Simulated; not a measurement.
# Rb2C4B4, BLYP: a self-consistent calculation at fixed positions

Program: an electronic-structure code (development build), plane waves with its own PAW datasets. The cell is a known structure type with other elements put in, then strained and with its atoms displaced. It was generated, and needn't be a real material.

## Input

Lengths are in Å, energies in eV and positions fractional. Keys for the starting density, mixing and convergence are left out.

```yaml
crystal:
  lattice:
    - [5.575926, -0.048493, 0.013208]
    - [-0.048493, 5.582927, 0.003475]
    - [0.00941, 0.002476, 3.917993]
  atoms:
    - { symbol: Rb, position: [0.989234, 0.983227, 0.966362] }
    - { symbol: Rb, position: [0.494068, 0.469268, 0.98447] }
    - { symbol: C, position: [0.18496, 0.680731, 0.463719] }
    - { symbol: C, position: [0.377356, 0.141164, 0.51581] }
    - { symbol: C, position: [0.821623, 0.344529, 0.495629] }
    - { symbol: C, position: [0.675031, 0.860431, 0.499742] }
    - { symbol: B, position: [0.343301, 0.873754, 0.453554] }
    - { symbol: B, position: [0.124632, 0.361095, 0.482181] }
    - { symbol: B, position: [0.638297, 0.121792, 0.464155] }
    - { symbol: B, position: [0.88129, 0.612377, 0.551899] }
kpoints:
  mp_grid: { grid: [3, 3, 5], shift: [0.0, 0.5, 0.0] }
magnetization:
  spin_polarized: false
scf:
  occupations: { method: methfessel_paxton, width: 0.0917 }
  lower_state_search: "off"
hamiltonian:
  pseudopotentials: { kind: paw }
  xc: blyp
basis:
  ecutwfc: 420
```

## Result

- Free energy: -8184.5962 eV per cell, -818.4596 eV per atom (its zero depends on the PAW datasets)
- Energy extrapolated to zero smearing: -8184.5952 eV per cell
- Valence electrons: 46
- k-points at the start of the run: 23
- Spin: not polarised

Electrons near each atom are the smooth valence density's integral over a sphere (radii in Å: Rb 1.40, C 1.06, B 1.15). The spheres may overlap, only waves up to 11 Å⁻¹ are summed, and the values aren't ionic charges.

| Atom | Electrons |
|---|---|
| Rb 1 | 7.67 |
| Rb 2 | 7.65 |
| C 3 | 4.16 |
| C 4 | 4.18 |
| C 5 | 4.16 |
| C 6 | 3.93 |
| B 7 | 3.85 |
| B 8 | 2.89 |
| B 9 | 4.04 |
| B 10 | 3.22 |

Long-wave Fourier components of the smooth valence density, as its integral over the cell times exp(-iG·r), in electrons:

| h k l | d, Å | Re | Im |
|---|---|---|---|
| 0 1 0 | 5.582 | 1.16 | -0.54 |
| 1 0 0 | 5.575 | -0.66 | 0.58 |
| 1 -1 0 | 3.979 | 2.77 | -1.88 |
| 0 0 1 | 3.918 | -8.29 | 0.66 |
| 1 1 0 | 3.911 | 5.56 | 2.65 |
| 1 0 1 | 3.213 | -0.35 | 0.46 |
| 0 1 1 | 3.209 | -0.56 | -0.08 |
| 0 1 -1 | 3.205 | -1.21 | -0.53 |
| 1 0 -1 | 3.198 | 1.40 | -0.95 |
| 1 -1 1 | 2.795 | 14.0 | 2.16 |
| 0 2 0 | 2.791 | 4.13 | 2.52 |
| 1 -1 -1 | 2.788 | 12.4 | -2.49 |
| 2 0 0 | 2.788 | 2.74 | 1.33 |
| 1 1 1 | 2.774 | 11.0 | 1.41 |

This state isn't known to be the ground state.
